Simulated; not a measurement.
# S, a composed functional: a self-consistent calculation at fixed positions

Program: an electronic-structure code (development build), plane waves with its own PAW datasets. The system is an isolated atom, molecule or cluster in a periodic box.

## Input

Lengths are in Å, energies in eV and positions fractional. Keys for the starting density, mixing and convergence are left out.

```yaml
crystal:
  lattice:
    - [9.451468, 0.0, 0.0]
    - [0.0, 11.319887, 0.0]
    - [0.0, 0.0, 10.460519]
  atoms:
    - { symbol: S, position: [0.939109, 0.188894, 0.379368] }
kpoints:
  mp_grid: { grid: [1, 1, 1], shift: [0.0, 0.0, 0.0] }
magnetization:
  spin_polarized: false
scf:
  occupations: { method: cold, width: 0.0712 }
  lower_state_search: "off"
hamiltonian:
  pseudopotentials: { kind: paw }
  xc: { exchange: { b88: 0.61, rpbe: 0.39 }, correlation: lda }
basis:
  ecutwfc: 420
```

## Result

- Free energy: -919.0748 eV per cell, -919.0748 eV per atom (its zero depends on the PAW datasets)
- Energy extrapolated to zero smearing: -919.0574 eV per cell
- Valence electrons: 6
- k-points at the start of the run: 1
- Spin: not polarised

Electrons near each atom are the smooth valence density's integral over a sphere (radii in Å: S 1.32). The spheres may overlap, only waves up to 11 Å⁻¹ are summed, and the values aren't ionic charges.

| Atom | Electrons |
|---|---|
| S 1 | 4.70 |

Long-wave Fourier components of the smooth valence density, as its integral over the cell times exp(-iG·r), in electrons:

| h k l | d, Å | Re | Im |
|---|---|---|---|
| 0 1 0 | 11.320 | 2.11 | -5.21 |
| 0 0 1 | 10.460 | -4.04 | -3.82 |
| 1 0 0 | 9.451 | 5.07 | 2.04 |
| 0 1 1 | 7.683 | -4.74 | 2.17 |
| 0 1 -1 | 7.683 | 1.90 | 4.85 |
| 1 1 0 | 7.255 | 3.56 | -3.69 |
| 1 -1 0 | 7.255 | 0.01 | 5.13 |
| 1 0 1 | 7.013 | -2.11 | -4.61 |
| 1 0 -1 | 7.013 | -4.72 | 1.86 |
| 1 1 1 | 5.962 | -4.76 | 0.22 |
| 1 1 -1 | 5.962 | -0.04 | 4.76 |
| 1 -1 1 | 5.962 | 3.27 | -3.46 |
| 1 -1 -1 | 5.962 | -3.28 | -3.45 |
| 0 2 0 | 5.660 | -3.34 | -3.23 |

This state isn't known to be the ground state.
